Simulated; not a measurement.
# Te6Pt3Lu2I2O2, PBE: a self-consistent calculation at fixed positions

Program: an electronic-structure code (development build), plane waves with its own PAW datasets. The cell is a stack of two films. It was generated, and needn't be a real material.

## Input

Lengths are in Å, energies in eV and positions fractional. Keys for the starting density, mixing and convergence are left out.

```yaml
crystal:
  lattice:
    - [4.009375, -0.063366, -0.0204]
    - [1.082656, -3.782052, 0.005843]
    - [-0.128004, -0.074436, 26.127665]
  atoms:
    - { symbol: Te, position: [0.957811, 0.30751, 0.154752] }
    - { symbol: Te, position: [0.959182, 0.302931, 0.358641] }
    - { symbol: Te, position: [0.946239, 0.31152, 0.563235] }
    - { symbol: Te, position: [0.287769, 0.641535, 0.049828] }
    - { symbol: Te, position: [0.299219, 0.629137, 0.254549] }
    - { symbol: Te, position: [0.272502, 0.636802, 0.458159] }
    - { symbol: Pt, position: [0.620478, 0.981478, 0.102294] }
    - { symbol: Pt, position: [0.629334, 0.972926, 0.307024] }
    - { symbol: Pt, position: [0.621009, 0.974582, 0.512222] }
    - { symbol: Lu, position: [0.276622, 0.258594, 0.761458] }
    - { symbol: Lu, position: [0.767881, 0.760134, 0.852066] }
    - { symbol: I, position: [0.788878, 0.754833, 0.684205] }
    - { symbol: I, position: [0.274881, 0.253042, 0.930689] }
    - { symbol: O, position: [0.784658, 0.259003, 0.808122] }
    - { symbol: O, position: [0.289496, 0.748022, 0.807364] }
kpoints:
  mp_grid: { grid: [5, 5, 1], shift: [0.5, 0.5, 0.5] }
magnetization:
  spin_polarized: false
scf:
  occupations: { method: fermi_dirac }
  lower_state_search: "off"
hamiltonian:
  pseudopotentials: { kind: paw }
  xc: pbe
basis:
  ecutwfc: 420
```

## Result

- Free energy: -125083.7417 eV per cell, -8338.9161 eV per atom (its zero depends on the PAW datasets)
- Energy extrapolated to zero smearing: -125083.6480 eV per cell
- Valence electrons: 246
- k-points at the start of the run: 13
- Spin: not polarised

Electrons near each atom are the smooth valence density's integral over a sphere (radii in Å: Te 1.40, Pt 1.40, Lu 1.40, I 1.40, O 0.95). The spheres may overlap, only waves up to 11 Å⁻¹ are summed, and the values aren't ionic charges.

| Atom | Electrons |
|---|---|
| Te 1 | 14.05 |
| Te 2 | 14.07 |
| Te 3 | 14.08 |
| Te 4 | 14.06 |
| Te 5 | 14.05 |
| Te 6 | 14.02 |
| Pt 7 | 17.01 |
| Pt 8 | 17.03 |
| Pt 9 | 17.00 |
| Lu 10 | 22.82 |
| Lu 11 | 22.86 |
| I 12 | 15.14 |
| I 13 | 15.14 |
| O 14 | 5.69 |
| O 15 | 5.69 |

Long-wave Fourier components of the smooth valence density, as its integral over the cell times exp(-iG·r), in electrons:

| h k l | d, Å | Re | Im |
|---|---|---|---|
| 0 0 1 | 26.126 | 3.24 | 8.17 |
| 0 0 2 | 13.063 | -18.9 | 16.5 |
| 0 0 3 | 8.709 | -33.1 | -18.1 |
| 0 0 4 | 6.532 | 6.16 | -42.6 |
| 0 0 5 | 5.225 | -41.3 | 9.66 |
| 0 0 6 | 4.354 | 5.22 | 7.11 |
| 1 0 0 | 3.837 | -3.52 | 4.31 |
| 1 0 -1 | 3.802 | -5.98 | -18.5 |
| 1 0 1 | 3.790 | -10.4 | -8.35 |
| 0 1 0 | 3.764 | 4.81 | -0.32 |
| 0 0 7 | 3.732 | -3.87 | 7.64 |
| 0 1 1 | 3.729 | -1.47 | 0.13 |
| 0 1 -1 | 3.723 | -3.03 | 5.56 |
| 1 0 -2 | 3.693 | -12.5 | -0.88 |

This state isn't known to be the ground state.
